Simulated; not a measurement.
# Ca2S2O8, a composed functional: a self-consistent calculation at fixed positions

Program: an electronic-structure code (development build), plane waves with its own PAW datasets. The cell is disordered. It was generated, and needn't be a real material.

## Input

Lengths are in Å, energies in eV and positions fractional. Keys for the starting density, mixing and convergence are left out.

```yaml
crystal:
  lattice:
    - [6.19641, 0.107835, 0.57098]
    - [-1.350594, 4.827283, 1.298912]
    - [-0.024668, 0.765236, 5.612175]
  atoms:
    - { symbol: Ca, position: [0.009197, 0.367982, 0.001523] }
    - { symbol: Ca, position: [0.829264, 0.96475, 0.658427] }
    - { symbol: S, position: [0.254612, 0.980085, 0.856116] }
    - { symbol: S, position: [0.92013, 0.601976, 0.388538] }
    - { symbol: O, position: [0.226673, 0.796224, 0.540729] }
    - { symbol: O, position: [0.607088, 0.728116, 0.372684] }
    - { symbol: O, position: [0.353128, 0.472433, 0.631221] }
    - { symbol: O, position: [0.536687, 0.436256, 0.88901] }
    - { symbol: O, position: [0.54294, 0.946814, 0.047401] }
    - { symbol: O, position: [0.325513, 0.238715, 0.439168] }
    - { symbol: O, position: [0.334525, 0.108806, 0.169163] }
    - { symbol: O, position: [0.300597, 0.626488, 0.282033] }
kpoints:
  mp_grid: { grid: [3, 4, 4], shift: [0.0, 0.5, 0.5] }
magnetization:
  spin_polarized: false
scf:
  occupations: { method: fermi_dirac }
  lower_state_search: "off"
hamiltonian:
  pseudopotentials: { kind: paw }
  xc: { exchange: { pbe: 0.49, rpbe: 0.51 }, correlation: pbe }
basis:
  ecutwfc: 420
```

## Result

- Free energy: -9964.5727 eV per cell, -830.3811 eV per atom (its zero depends on the PAW datasets)
- Energy extrapolated to zero smearing: -9964.4456 eV per cell
- Valence electrons: 80
- k-points at the start of the run: 24
- Spin: not polarised

Electrons near each atom are the smooth valence density's integral over a sphere (radii in Å: Ca 1.40, S 1.32, O 0.95). The spheres may overlap, only waves up to 11 Å⁻¹ are summed, and the values aren't ionic charges.

| Atom | Electrons |
|---|---|
| Ca 1 | 8.33 |
| Ca 2 | 8.34 |
| S 3 | 5.11 |
| S 4 | 5.14 |
| O 5 | 5.34 |
| O 6 | 5.32 |
| O 7 | 5.29 |
| O 8 | 5.31 |
| O 9 | 5.34 |
| O 10 | 5.30 |
| O 11 | 5.30 |
| O 12 | 5.31 |

Long-wave Fourier components of the smooth valence density, as the integral over the cell of the density times exp(-iG·r), in electrons:

| h k l | d, Å | Re | Im |
|---|---|---|---|
| 1 0 0 | 5.960 | -8.57 | -14.3 |
| 0 0 1 | 5.154 | -3.92 | -1.62 |
| 0 1 0 | 4.614 | -0.66 | 3.54 |
| 0 1 1 | 4.454 | 5.57 | -9.13 |
| 1 0 1 | 4.326 | -5.74 | 7.11 |
| 1 -1 0 | 4.259 | 3.51 | 4.74 |
| 1 -1 -1 | 3.755 | -8.78 | -6.93 |
| 1 0 -1 | 3.577 | 4.21 | -0.82 |
| 1 1 1 | 3.406 | -14.0 | 2.33 |
| 1 1 0 | 3.242 | -5.33 | 1.27 |
| 2 0 0 | 2.980 | -3.18 | 10.1 |
| 1 -1 1 | 2.954 | -9.73 | 5.49 |
| 0 1 -1 | 2.901 | -1.64 | -11.3 |
| 2 -1 0 | 2.892 | -16.5 | 6.27 |

This state isn't known to be the ground state.
